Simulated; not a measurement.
# Cs2F2, a composed functional: a self-consistent calculation at fixed positions

Program: an electronic-structure code (development build), plane waves with its own PAW datasets. The cell is strained, with displaced atoms. It was generated, and needn't be a real material.

## Input

Lengths are in Å, energies in eV and positions fractional. Keys for the starting density, mixing and convergence are left out.

```yaml
crystal:
  lattice:
    - [-3.03048, 6.041203, 3.025433]
    - [3.027018, -0.000932, 3.023835]
    - [3.031195, 3.023513, -0.005108]
  atoms:
    - { symbol: Cs, position: [0.008668, 0.998091, 0.990413] }
    - { symbol: Cs, position: [0.463366, 0.470551, 0.032614] }
    - { symbol: F, position: [0.236922, 0.696469, 0.561837] }
    - { symbol: F, position: [0.734202, 0.222577, 0.519213] }
kpoints:
  mp_grid: { grid: [3, 5, 5], shift: [0.5, 0.5, 0.0] }
magnetization:
  spin_polarized: false
scf:
  occupations: { method: fermi_dirac }
  lower_state_search: "off"
hamiltonian:
  pseudopotentials: { kind: paw }
  xc:
    exchange: { pbe: { weight: 1.0, kappa: 0.58, mu: 0.1512 } }
    correlation: pbesol
basis:
  ecutwfc: 420
```

## Result

- Free energy: -12831.1571 eV per cell, -3207.7893 eV per atom (its zero depends on the PAW datasets)
- Energy extrapolated to zero smearing: -12831.1571 eV per cell
- Valence electrons: 32
- k-points at the start of the run: 38
- Spin: not polarised

Electrons near each atom are the smooth valence density's integral over a sphere (radii in Å: Cs 1.40, F 0.96). The spheres may overlap, only waves up to 11 Å⁻¹ are summed, and the values aren't ionic charges.

| Atom | Electrons |
|---|---|
| Cs 1 | 6.69 |
| Cs 2 | 6.69 |
| F 3 | 6.66 |
| F 4 | 6.63 |

Long-wave Fourier components of the smooth valence density, as the integral over the cell of the density times exp(-iG·r), in electrons:

| h k l | d, Å | Re | Im |
|---|---|---|---|
| 1 0 0 | 6.988 | 0.05 | -1.97 |
| 0 1 1 | 3.651 | -0.65 | 0.41 |
| 0 1 0 | 3.650 | -0.90 | -0.99 |
| 1 0 1 | 3.649 | 1.72 | -0.38 |
| 0 0 1 | 3.499 | -3.75 | 2.42 |
| 2 0 0 | 3.494 | -4.41 | -0.85 |
| 1 -1 0 | 3.493 | -3.97 | 1.85 |
| 1 1 1 | 3.491 | -4.19 | -0.20 |
| 1 -1 -1 | 3.030 | 17.2 | 1.40 |
| 1 1 0 | 3.027 | 16.4 | 4.91 |
| 2 0 1 | 3.022 | 17.1 | -0.19 |
| 1 0 -1 | 2.782 | -1.02 | -1.82 |
| 2 -1 0 | 2.776 | 1.12 | -1.08 |
| 2 1 1 | 2.773 | 0.96 | -1.04 |

This state isn't known to be the ground state.
